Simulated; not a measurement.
# O5Pd2Sr4, PBE: a self-consistent calculation at fixed positions

Program: an electronic-structure code (development build), plane waves with its own PAW datasets. The cell is a crystal's, with a point defect. It was generated, and needn't be a real material.

## Input

Lengths are in Å, energies in eV and positions fractional. Keys for the starting density, mixing and convergence are left out.

```yaml
crystal:
  lattice:
    - [-0.102443, 6.97561, 0.011102]
    - [3.960047, -0.057677, -0.023571]
    - [1.992408, 1.704989, -6.354858]
  atoms:
    - { symbol: O, position: [0.00712, 0.503025, 0.982023] }
    - { symbol: Pd, position: [0.98637, 0.008448, 0.998873] }
    - { symbol: Pd, position: [0.503955, 0.004423, 0.002554] }
    - { symbol: O, position: [0.082842, 0.162877, 0.67313] }
    - { symbol: O, position: [0.583362, 0.17335, 0.680054] }
    - { symbol: O, position: [0.42293, 0.832695, 0.327159] }
    - { symbol: O, position: [0.911239, 0.824869, 0.328077] }
    - { symbol: Sr, position: [0.175357, 0.365978, 0.276886] }
    - { symbol: Sr, position: [0.681137, 0.352984, 0.299736] }
    - { symbol: Sr, position: [0.323768, 0.653191, 0.710106] }
    - { symbol: Sr, position: [0.833451, 0.643421, 0.706687] }
kpoints:
  mp_grid: { grid: [3, 5, 3], shift: [0.5, 0.0, 0.5] }
magnetization:
  spin_polarized: false
scf:
  occupations: { method: fermi_dirac }
  lower_state_search: "off"
hamiltonian:
  pseudopotentials: { kind: paw }
  xc: pbe
basis:
  ecutwfc: 420
```

## Result

- Free energy: -30969.4624 eV per cell, -2815.4057 eV per atom (its zero depends on the PAW datasets)
- Energy extrapolated to zero smearing: -30969.4359 eV per cell
- Valence electrons: 106
- k-points at the start of the run: 23
- Spin: not polarised

Electrons near each atom are the smooth valence density's integral over a sphere (radii in Å: O 0.95, Pd 1.40, Sr 1.40). The spheres may overlap, only waves up to 11 Å⁻¹ are summed, and the values aren't ionic charges.

| Atom | Electrons |
|---|---|
| O 1 | 5.77 |
| Pd 2 | 17.69 |
| Pd 3 | 17.44 |
| O 4 | 5.63 |
| O 5 | 5.64 |
| O 6 | 5.62 |
| O 7 | 5.64 |
| Sr 8 | 8.12 |
| Sr 9 | 8.15 |
| Sr 10 | 8.15 |
| Sr 11 | 8.18 |

Long-wave Fourier components of the smooth valence density, as its integral over the cell times exp(-iG·r), in electrons:

| h k l | d, Å | Re | Im |
|---|---|---|---|
| 1 0 0 | 6.729 | 6.06 | 1.83 |
| 0 0 1 | 6.346 | 19.5 | 0.62 |
| 1 0 1 | 5.373 | 5.85 | 1.46 |
| 1 0 -1 | 4.110 | 4.68 | -0.70 |
| 0 1 1 | 3.792 | 19.0 | -1.56 |
| 0 1 0 | 3.766 | 17.3 | -0.50 |
| 1 -1 0 | 3.449 | -6.07 | 1.66 |
| 1 1 1 | 3.374 | -5.25 | 2.42 |
| 2 0 0 | 3.365 | 27.0 | 1.59 |
| 2 0 1 | 3.360 | 26.5 | 1.77 |
| 1 -1 -1 | 3.237 | -5.61 | 2.86 |
| 1 0 2 | 3.213 | 2.68 | 2.13 |
| 0 0 2 | 3.173 | 0.58 | 0.68 |
| 1 1 0 | 3.145 | -4.89 | 1.54 |

This state isn't known to be the ground state.
